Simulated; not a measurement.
# In4Li8Au4, a composed functional: a self-consistent calculation at fixed positions

Program: an electronic-structure code (development build), plane waves with its own PAW datasets. The cell is a slab in vacuum. It was generated, and needn't be a real material.

## Input

Lengths are in Å, energies in eV and positions fractional. Keys for the starting density, mixing and convergence are left out.

```yaml
crystal:
  lattice:
    - [4.593441, 0.0, 0.0]
    - [-2.300505, -3.99366, 0.0]
    - [0.0, 0.0, 31.37243548]
  atoms:
    - { symbol: In, position: [0.621729, 0.27941, 0.3697644] }
    - { symbol: In, position: [0.338575, 0.574029, 0.47978417] }
    - { symbol: In, position: [0.974928, 0.100416, 0.60071196] }
    - { symbol: In, position: [0.56652, 0.34447, 0.72906152] }
    - { symbol: Li, position: [0.638934, 0.289482, 0.27093848] }
    - { symbol: Li, position: [0.270194, 0.574552, 0.39321941] }
    - { symbol: Li, position: [0.942572, 0.926275, 0.51015771] }
    - { symbol: Li, position: [0.740957, 0.440883, 0.63735329] }
    - { symbol: Au, position: [0.054099, 0.024784, 0.33388631] }
    - { symbol: Au, position: [0.659252, 0.327177, 0.44245031] }
    - { symbol: Au, position: [0.337596, 0.731641, 0.56371106] }
    - { symbol: Au, position: [0.923233, 0.947004, 0.69709462] }
    - { symbol: Li, position: [0.297221, 0.58772, 0.30625783] }
    - { symbol: Li, position: [0.031164, 0.049092, 0.42594575] }
    - { symbol: Li, position: [0.573244, 0.221017, 0.54400684] }
    - { symbol: Li, position: [0.334558, 0.649718, 0.66685944] }
kpoints:
  mp_grid: { grid: [5, 5, 1], shift: [0.0, 0.0, 0.0] }
magnetization:
  spin_polarized: false
scf:
  occupations: { method: fermi_dirac }
  lower_state_search: "off"
hamiltonian:
  pseudopotentials: { kind: paw }
  xc: { exchange: r2scan, correlation: pbesol }
efield:
  axis: 3
  dipole_correction: true
basis:
  ecutwfc: 500
```

## Result

- Free energy: -76838.9204 eV per cell, -4802.4325 eV per atom (its zero depends on the PAW datasets)
- Energy extrapolated to zero smearing: -76838.8322 eV per cell
- Valence electrons: 152
- k-points at the start of the run: 13
- Spin: not polarised

Electrons near each atom are the smooth valence density's integral over a sphere (radii in Å: In 1.40, Li 1.40, Au 1.40). The spheres may overlap, only waves up to 11 Å⁻¹ are summed, and the values aren't ionic charges.

| Atom | Electrons |
|---|---|
| In 1 | 11.86 |
| In 2 | 11.62 |
| In 3 | 11.49 |
| In 4 | 11.38 |
| Li 5 | 2.32 |
| Li 6 | 2.84 |
| Li 7 | 2.72 |
| Li 8 | 2.69 |
| Au 9 | 17.90 |
| Au 10 | 18.16 |
| Au 11 | 17.97 |
| Au 12 | 17.89 |
| Li 13 | 2.72 |
| Li 14 | 2.93 |
| Li 15 | 3.44 |
| Li 16 | 2.69 |

Long-wave Fourier components of the smooth valence density, as its integral over the cell times exp(-iG·r), in electrons:

| h k l | d, Å | Re | Im |
|---|---|---|---|
| 0 0 1 | 31.372 | -100 | 8.51 |
| 0 0 2 | 15.686 | 6.95 | 4.70 |
| 0 0 3 | 10.457 | 30.1 | -18.6 |
| 0 0 4 | 7.843 | -4.65 | 4.92 |
| 0 0 5 | 6.274 | -15.2 | 19.3 |
| 0 0 6 | 5.229 | -2.99 | -15.0 |
| 0 0 7 | 4.482 | 27.0 | -17.7 |
| 0 1 0 | 3.994 | 8.81 | -14.8 |
| 1 -1 0 | 3.984 | 13.0 | -4.41 |
| 1 0 0 | 3.980 | -0.95 | 4.37 |
| 0 1 1 | 3.962 | -12.6 | 10.3 |
| 0 1 -1 | 3.962 | 13.0 | 2.31 |
| 1 -1 1 | 3.952 | -8.18 | 4.06 |
| 1 -1 -1 | 3.952 | 11.0 | -11.9 |

This state isn't known to be the ground state.
